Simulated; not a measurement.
# Zr4Ru4, r2SCAN: a self-consistent calculation at fixed positions

Program: an electronic-structure code (development build), plane waves with its own PAW datasets. The system is an isolated atom, molecule or cluster in a periodic box.

## Input

Lengths are in Å, energies in eV and positions fractional. Keys for the starting density, mixing and convergence are left out.

```yaml
crystal:
  lattice:
    - [12.263571, 0.0, 0.0]
    - [0.0, 11.93728, 0.0]
    - [0.0, 0.0, 14.181485]
  atoms:
    - { symbol: Zr, position: [0.498634242, 0.491850643, 0.499692591] }
    - { symbol: Ru, position: [0.675129544, 0.393721889, 0.567905262], spin: 2 }
    - { symbol: Ru, position: [0.586989534, 0.381959091, 0.346972642], spin: 2 }
    - { symbol: Ru, position: [0.391025185, 0.500848189, 0.660500246], spin: 2 }
    - { symbol: Zr, position: [0.601286197, 0.501844631, 0.719065247] }
    - { symbol: Zr, position: [0.41127726, 0.48294722, 0.280934753] }
    - { symbol: Zr, position: [0.324870456, 0.333750407, 0.567731341] }
    - { symbol: Ru, position: [0.509786745, 0.666249593, 0.622000997], spin: 2 }
kpoints:
  mp_grid: { grid: [1, 1, 1], shift: [0.0, 0.0, 0.0] }
magnetization:
  spin_polarized: true
scf:
  occupations: { method: methfessel_paxton, width: 0.0142 }
hamiltonian:
  pseudopotentials: { kind: paw }
  xc: r2scan
basis:
  ecutwfc: 500
```

## Result

- Free energy: -40320.2344 eV per cell, -5040.0293 eV per atom (its zero depends on the PAW datasets)
- Energy extrapolated to zero smearing: -40320.2344 eV per cell
- Valence electrons: 112
- k-points at the start of the run: 1
- Spin: collinear
- Total spin moment of the cell: about 4.0 μB

Electrons near each atom are the smooth valence density's integral over a sphere (radii in Å: Zr 1.40, Ru 1.40). The spheres may overlap, only waves up to 11 Å⁻¹ are summed, and the values aren't ionic charges. The spin moments are the program's own, from other spheres that don't overlap.

| Atom | Electrons | Spin moment, μB |
|---|---|---|
| Zr 1 | 10.08 | -0.03 |
| Ru 2 | 14.82 | 1.66 |
| Ru 3 | 14.80 | -1.68 |
| Ru 4 | 15.15 | 1.11 |
| Zr 5 | 10.00 | -0.53 |
| Zr 6 | 9.93 | 1.13 |
| Zr 7 | 9.97 | -0.40 |
| Ru 8 | 14.97 | 1.52 |

Long-wave Fourier components of the smooth valence density, as its integral over the cell times exp(-iG·r), in electrons:

| h k l | d, Å | Re | Im |
|---|---|---|---|
| 0 0 1 | 14.181 | -69.4 | 22.5 |
| 1 0 0 | 12.264 | -83.2 | 3.64 |
| 0 1 0 | 11.937 | -86.4 | -18.0 |
| 1 0 1 | 9.276 | 50.5 | -17.8 |
| 1 0 -1 | 9.276 | 49.4 | 10.5 |
| 0 1 1 | 9.133 | 40.1 | -2.06 |
| 0 1 -1 | 9.133 | 62.1 | 30.3 |
| 1 1 0 | 8.554 | 68.7 | 2.66 |
| 1 -1 0 | 8.554 | 61.1 | -8.64 |
| 1 1 1 | 7.325 | -25.1 | 5.62 |
| 1 1 -1 | 7.325 | -54.5 | -6.00 |
| 1 -1 1 | 7.325 | -47.2 | 21.5 |
| 1 -1 -1 | 7.325 | -23.0 | -6.14 |
| 0 0 2 | 7.091 | -3.08 | -32.7 |

This state isn't known to be the ground state.
